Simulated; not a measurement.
# O3INa, PBE: a self-consistent calculation at fixed positions

Program: an electronic-structure code (development build), plane waves with its own PAW datasets. The cell is a crystal's, with a point defect. It was generated, and needn't be a real material.

## Input

Lengths are in Å, energies in eV and positions fractional. Keys for the starting density, mixing and convergence are left out.

```yaml
crystal:
  lattice:
    - [2.750336, 3.055521, -0.003419]
    - [2.771375, -3.074512, -0.027872]
    - [0.02204, -0.015547, -3.924033]
  atoms:
    - { symbol: O, position: [0.017115, 0.024464, 0.02852] }
    - { symbol: I, position: [0.449985, 0.484646, 0.497737] }
    - { symbol: O, position: [0.02972, 0.988112, 0.485414] }
    - { symbol: O, position: [0.482997, 0.975508, 0.043232] }
    - { symbol: Na, position: [0.961625, 0.484434, 0.035396] }
kpoints:
  mp_grid: { grid: [5, 5, 5], shift: [0.5, 0.0, 0.0] }
magnetization:
  spin_polarized: false
scf:
  occupations: { method: fermi_dirac, width: 0.1298 }
  lower_state_search: "off"
hamiltonian:
  pseudopotentials: { kind: paw }
  xc: pbe
basis:
  ecutwfc: 420
```

## Result

- Free energy: -10691.2319 eV per cell, -2138.2464 eV per atom (its zero depends on the PAW datasets)
- Energy extrapolated to zero smearing: -10691.1432 eV per cell
- Valence electrons: 44
- k-points at the start of the run: 63
- Spin: not polarised

Electrons near each atom are the smooth valence density's integral over a sphere (radii in Å: O 0.95, I 1.40, Na 1.40). The spheres may overlap, only waves up to 11 Å⁻¹ are summed, and the values aren't ionic charges.

| Atom | Electrons |
|---|---|
| O 1 | 5.34 |
| I 2 | 14.92 |
| O 3 | 5.30 |
| O 4 | 5.26 |
| Na 5 | 8.87 |

Long-wave Fourier components of the smooth valence density, as the integral over the cell of the density times exp(-iG·r), in electrons:

| h k l | d, Å | Re | Im |
|---|---|---|---|
| 0 1 0 | 4.116 | -4.88 | -1.55 |
| 1 0 0 | 4.089 | 0.32 | -4.04 |
| 0 0 1 | 3.924 | -0.26 | -4.44 |
| 1 -1 0 | 3.065 | 7.42 | 0.58 |
| 0 1 1 | 2.860 | 7.02 | -0.61 |
| 1 0 1 | 2.835 | 11.2 | 3.12 |
| 1 0 -1 | 2.827 | 11.1 | 5.59 |
| 0 1 -1 | 2.821 | 7.09 | 0.56 |
| 1 1 0 | 2.761 | 6.53 | -0.88 |
| 1 -1 -1 | 2.425 | -17.0 | -2.54 |
| 1 -1 1 | 2.406 | -17.2 | -0.07 |
| 1 1 1 | 2.270 | -16.4 | -5.12 |
| 1 1 -1 | 2.246 | -14.7 | -7.29 |
| 0 2 0 | 2.058 | 20.6 | 2.85 |

This state isn't known to be the ground state.
